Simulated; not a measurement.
# Tb4Tl2, a composed functional: a self-consistent calculation at fixed positions

Program: an electronic-structure code (development build), plane waves with its own PAW datasets. The cell is strained, with displaced atoms. It was generated, and needn't be a real material.

## Input

Lengths are in Å, energies in eV and positions fractional. Keys for the starting density, mixing and convergence are left out.

```yaml
crystal:
  lattice:
    - [5.282838, -0.011953, -0.043363]
    - [-2.65177, 4.561066, 0.022108]
    - [-0.054105, 0.000615, 6.662852]
  atoms:
    - { symbol: Tb, position: [0.998544, 0.931648, 0.966241] }
    - { symbol: Tb, position: [0.989162, 0.034031, 0.516681] }
    - { symbol: Tl, position: [0.322912, 0.672188, 0.210469] }
    - { symbol: Tl, position: [0.666061, 0.339946, 0.755889] }
    - { symbol: Tb, position: [0.328631, 0.620893, 0.744123] }
    - { symbol: Tb, position: [0.683658, 0.326484, 0.225244] }
kpoints:
  mp_grid: { grid: [4, 4, 3], shift: [0.5, 0.0, 0.0] }
magnetization:
  spin_polarized: false
scf:
  occupations: { method: fermi_dirac }
  lower_state_search: standard
hamiltonian:
  pseudopotentials: { kind: paw }
  xc: { exchange: r2scan, correlation: pbe }
basis:
  ecutwfc: 500
```

## Result

- Free energy: -62714.9813 eV per cell, -10452.4969 eV per atom (its zero depends on the PAW datasets)
- Energy extrapolated to zero smearing: -62714.7216 eV per cell
- Valence electrons: 102
- k-points at the start of the run: 24
- Spin: not polarised

Electrons near each atom are the smooth valence density's integral over a sphere (radii in Å: Tb 1.40, Tl 1.40). The spheres may overlap, only waves up to 11 Å⁻¹ are summed, and the values aren't ionic charges.

| Atom | Electrons |
|---|---|
| Tb 1 | 16.89 |
| Tb 2 | 16.84 |
| Tl 3 | 11.54 |
| Tl 4 | 11.59 |
| Tb 5 | 16.92 |
| Tb 6 | 16.84 |

Long-wave Fourier components of the smooth valence density, as its integral over the cell times exp(-iG·r), in electrons:

| h k l | d, Å | Re | Im |
|---|---|---|---|
| 0 0 1 | 6.662 | 4.93 | 5.85 |
| 1 -1 0 | 4.579 | 4.45 | 0.08 |
| 1 0 0 | 4.561 | 7.35 | 1.32 |
| 0 1 0 | 4.555 | 0.50 | 0.48 |
| 1 -1 -1 | 3.799 | 4.75 | -19.5 |
| 1 0 -1 | 3.788 | -10.8 | -2.66 |
| 0 1 1 | 3.760 | -10.1 | 7.41 |
| 0 1 -1 | 3.760 | 4.31 | 8.08 |
| 1 -1 1 | 3.749 | -11.5 | -0.11 |
| 1 0 1 | 3.739 | 7.00 | 2.54 |
| 0 0 2 | 3.331 | -15.4 | -5.32 |
| 1 -1 -2 | 2.712 | 30.4 | -8.02 |
| 1 0 -2 | 2.708 | 35.1 | -4.50 |
| 0 1 2 | 2.689 | 35.1 | 8.87 |

This state isn't known to be the ground state.
